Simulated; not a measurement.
# Sb2P2O10, a composed functional: a self-consistent calculation at fixed positions

Program: an electronic-structure code (development build), plane waves with its own PAW datasets. The cell matches entry 1530584 of the Crystallography Open Database, at 1.013 times its volume per atom.

## Input

Lengths are in Å, energies in eV and positions fractional. Keys for the starting density, mixing and convergence are left out.

```yaml
crystal:
  lattice:
    - [3.409737, 4.03334, 0.0]
    - [3.409737, -4.03334, 0.0]
    - [3.090614, 0.0, -6.364855]
  atoms:
    - { symbol: Sb, position: [0.0, 0.0, 0.0] }
    - { symbol: Sb, position: [0.0, 0.0, 0.5] }
    - { symbol: P, position: [0.3348, 0.6652, 0.75] }
    - { symbol: P, position: [0.6652, 0.3348, 0.25] }
    - { symbol: O, position: [0.8635, 0.3133, 0.3746] }
    - { symbol: O, position: [0.6867, 0.1365, 0.1254] }
    - { symbol: O, position: [0.1365, 0.6867, 0.6254] }
    - { symbol: O, position: [0.3133, 0.8635, 0.8746] }
    - { symbol: O, position: [0.6288, 0.7408, 0.5988] }
    - { symbol: O, position: [0.2592, 0.3712, 0.9012] }
    - { symbol: O, position: [0.3712, 0.2592, 0.4012] }
    - { symbol: O, position: [0.7408, 0.6288, 0.0988] }
    - { symbol: O, position: [0.9105, 0.0895, 0.75] }
    - { symbol: O, position: [0.0895, 0.9105, 0.25] }
kpoints:
  mp_grid: { grid: [4, 4, 3], shift: [0.5, 0.5, 0.0] }
magnetization:
  spin_polarized: false
scf:
  occupations: { method: fermi_dirac, width: 0.0318 }
  lower_state_search: "off"
hamiltonian:
  pseudopotentials: { kind: paw }
  xc:
    exchange: { pbe: { weight: 1.0, kappa: 0.551, mu: 0.2399 } }
    correlation: pbesol
basis:
  ecutwfc: 420
```

## Result

- Free energy: -20209.2806 eV per cell, -1443.5200 eV per atom (its zero depends on the PAW datasets)
- Energy extrapolated to zero smearing: -20209.2806 eV per cell
- Valence electrons: 100
- k-points at the start of the run: 16
- Spin: not polarised

Electrons near each atom are the smooth valence density's integral over a sphere (radii in Å: Sb 1.40, P 1.39, O 0.95). The spheres may overlap, only waves up to 11 Å⁻¹ are summed, and the values aren't ionic charges.

| Atom | Electrons |
|---|---|
| Sb 1 | 13.95 |
| Sb 2 | 13.95 |
| P 3 | 9.74 |
| P 4 | 9.74 |
| O 5 | 5.93 |
| O 6 | 5.93 |
| O 7 | 5.93 |
| O 8 | 5.93 |
| O 9 | 5.95 |
| O 10 | 5.95 |
| O 11 | 5.95 |
| O 12 | 5.95 |
| O 13 | 5.80 |
| O 14 | 5.80 |

Long-wave Fourier components of the smooth valence density, as its integral over the cell times exp(-iG·r), in electrons:

| h k l | d, Å | Re | Im |
|---|---|---|---|
| 0 1 0 | 4.883 | 23.9 | 0.00 |
| 1 0 0 | 4.883 | 23.9 | 0.00 |
| 0 1 1 | 4.754 | -11.3 | 0.00 |
| 1 0 1 | 4.754 | 11.3 | 0.00 |
| 1 -1 0 | 4.033 | 19.0 | 0.00 |
| 1 -1 1 | 3.407 | -15.0 | 0.00 |
| 1 -1 -1 | 3.407 | 15.0 | 0.00 |
| 0 1 -1 | 3.352 | 13.0 | 0.00 |
| 1 0 -1 | 3.352 | -13.0 | 0.00 |
| 0 1 2 | 3.229 | 26.5 | 0.00 |
| 1 0 2 | 3.229 | 26.5 | 0.00 |
| 0 0 2 | 3.182 | 11.1 | 0.00 |
| 1 1 0 | 3.067 | 25.5 | 0.00 |
| 1 1 2 | 2.942 | 4.84 | 0.00 |

This state isn't known to be the ground state.
